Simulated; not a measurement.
# Ba3Hf2S7, PBE: a self-consistent calculation at fixed positions

Program: an electronic-structure code (development build), plane waves with its own PAW datasets. The cell is a known structure type with other elements put in, then strained and with its atoms displaced. It was generated, and needn't be a real material.

## Input

Lengths are in Å, energies in eV and positions fractional. Keys for the starting density, mixing and convergence are left out.

```yaml
crystal:
  lattice:
    - [-0.066424, 5.135554, 0.089885]
    - [5.118824, -0.066424, 0.06429]
    - [2.362193, 2.305262, -12.984993]
  atoms:
    - { symbol: Ba, position: [0.981049, 0.993651, 0.026427] }
    - { symbol: Ba, position: [0.207705, 0.105666, 0.636455] }
    - { symbol: Ba, position: [0.859486, 0.846335, 0.367701] }
    - { symbol: Hf, position: [0.413706, 0.405042, 0.19909] }
    - { symbol: Hf, position: [0.60102, 0.635604, 0.795588] }
    - { symbol: S, position: [0.868096, 0.488119, 0.168259] }
    - { symbol: S, position: [0.379944, 0.876658, 0.170325] }
    - { symbol: S, position: [0.094151, 0.581049, 0.802359] }
    - { symbol: S, position: [0.542898, 0.080987, 0.813698] }
    - { symbol: S, position: [0.274506, 0.305882, 0.374015] }
    - { symbol: S, position: [0.700563, 0.741144, 0.586068] }
    - { symbol: S, position: [0.494409, 0.536303, 0.011886] }
kpoints:
  mp_grid: { grid: [4, 4, 2], shift: [0.5, 0.5, 0.5] }
magnetization:
  spin_polarized: false
scf:
  occupations: { method: fermi_dirac }
  lower_state_search: "off"
hamiltonian:
  pseudopotentials: { kind: paw }
  xc: pbe
basis:
  ecutwfc: 420
```

## Result

- Free energy: -55625.9380 eV per cell, -4635.4948 eV per atom (its zero depends on the PAW datasets)
- Energy extrapolated to zero smearing: -55625.9366 eV per cell
- Valence electrons: 124
- k-points at the start of the run: 16
- Spin: not polarised

Electrons near each atom are the smooth valence density's integral over a sphere (radii in Å: Ba 1.40, Hf 1.40, S 1.32). The spheres may overlap, only waves up to 11 Å⁻¹ are summed, and the values aren't ionic charges.

| Atom | Electrons |
|---|---|
| Ba 1 | 7.33 |
| Ba 2 | 7.32 |
| Ba 3 | 7.33 |
| Hf 4 | 24.20 |
| Hf 5 | 23.81 |
| S 6 | 5.49 |
| S 7 | 5.46 |
| S 8 | 5.37 |
| S 9 | 5.42 |
| S 10 | 5.43 |
| S 11 | 5.30 |
| S 12 | 5.37 |

Long-wave Fourier components of the smooth valence density, as its integral over the cell times exp(-iG·r), in electrons:

| h k l | d, Å | Re | Im |
|---|---|---|---|
| 0 0 1 | 13.053 | 18.4 | -2.02 |
| 0 0 2 | 6.526 | -38.6 | -5.86 |
| 1 0 0 | 5.070 | -31.9 | -0.24 |
| 0 1 0 | 5.045 | -25.1 | 10.0 |
| 1 0 1 | 5.002 | -30.7 | -1.33 |
| 0 1 1 | 4.997 | -36.3 | 7.28 |
| 1 0 -1 | 4.491 | 6.92 | 2.27 |
| 0 1 -1 | 4.461 | 10.7 | -4.23 |
| 0 1 2 | 4.362 | 13.3 | -1.54 |
| 1 0 2 | 4.353 | 14.6 | 4.54 |
| 0 0 3 | 4.351 | -26.9 | -7.69 |
| 1 0 -2 | 3.727 | 39.4 | -0.45 |
| 0 1 -2 | 3.702 | 36.8 | -2.98 |
| 1 -1 0 | 3.672 | 48.5 | -0.10 |

This state isn't known to be the ground state.
